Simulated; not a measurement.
# SbAg2Cl4Ba, a composed functional: a self-consistent calculation at fixed positions

Program: an electronic-structure code (development build), plane waves with its own PAW datasets. The cell is a known structure type with other elements put in, then strained and with its atoms displaced. It was generated, and needn't be a real material.

## Input

Lengths are in Å, energies in eV and positions fractional. Keys for the starting density, mixing and convergence are left out.

```yaml
crystal:
  lattice:
    - [-3.546171, 3.647037, 4.253373]
    - [3.590127, -3.644756, 4.288867]
    - [3.538364, 3.636949, -4.25143]
  atoms:
    - { symbol: Sb, position: [0.472832, 0.491932, 0.004532] }
    - { symbol: Ag, position: [0.776529, 0.239863, 0.49872] }
    - { symbol: Ag, position: [0.237893, 0.755107, 0.482682] }
    - { symbol: Cl, position: [0.52754, 0.530225, 0.391997] }
    - { symbol: Cl, position: [0.479917, 0.816295, 0.000151] }
    - { symbol: Cl, position: [0.187596, 0.179077, 0.649505] }
    - { symbol: Cl, position: [0.847316, 0.479657, 0.991701] }
    - { symbol: Ba, position: [0.993877, 0.956766, 0.001198] }
kpoints:
  mp_grid: { grid: [3, 3, 4], shift: [0.0, 0.0, 0.5] }
magnetization:
  spin_polarized: false
scf:
  occupations: { method: fermi_dirac, width: 0.0809 }
  lower_state_search: "off"
hamiltonian:
  pseudopotentials: { kind: paw }
  xc: { exchange: rpbe, correlation: none }
basis:
  ecutwfc: 420
```

## Result

- Free energy: -31613.2318 eV per cell, -3951.6540 eV per atom (its zero depends on the PAW datasets)
- Energy extrapolated to zero smearing: -31613.1803 eV per cell
- Valence electrons: 91
- k-points at the start of the run: 18
- Spin: not polarised

Electrons near each atom are the smooth valence density's integral over a sphere (radii in Å: Sb 1.40, Ag 1.40, Cl 1.28, Ba 1.40). The spheres may overlap, only waves up to 11 Å⁻¹ are summed, and the values aren't ionic charges.

| Atom | Electrons |
|---|---|
| Sb 1 | 13.70 |
| Ag 2 | 17.96 |
| Ag 3 | 17.96 |
| Cl 4 | 6.34 |
| Cl 5 | 6.42 |
| Cl 6 | 6.50 |
| Cl 7 | 6.29 |
| Ba 8 | 7.29 |

Long-wave Fourier components of the smooth valence density, as its integral over the cell times exp(-iG·r), in electrons:

| h k l | d, Å | Re | Im |
|---|---|---|---|
| 1 0 0 | 5.544 | -7.20 | -2.25 |
| 0 1 -1 | 5.541 | -14.4 | 2.48 |
| 0 1 0 | 5.501 | -10.9 | 1.67 |
| 1 0 -1 | 5.445 | -11.6 | -1.04 |
| 1 -1 0 | 5.100 | -9.76 | 2.29 |
| 0 0 1 | 5.089 | -10.8 | -1.09 |
| 1 1 -1 | 4.271 | -22.1 | 7.38 |
| 1 -1 1 | 3.642 | 31.7 | 0.96 |
| 1 -1 -1 | 3.564 | 30.7 | -2.84 |
| 0 2 -1 | 3.286 | 37.7 | 13.6 |
| 1 1 0 | 3.284 | 37.9 | -9.10 |
| 2 0 -1 | 3.263 | 38.6 | 11.7 |
| 1 1 -2 | 3.259 | 38.8 | -12.5 |
| 1 -2 1 | 3.039 | 4.32 | 5.54 |

This state isn't known to be the ground state.
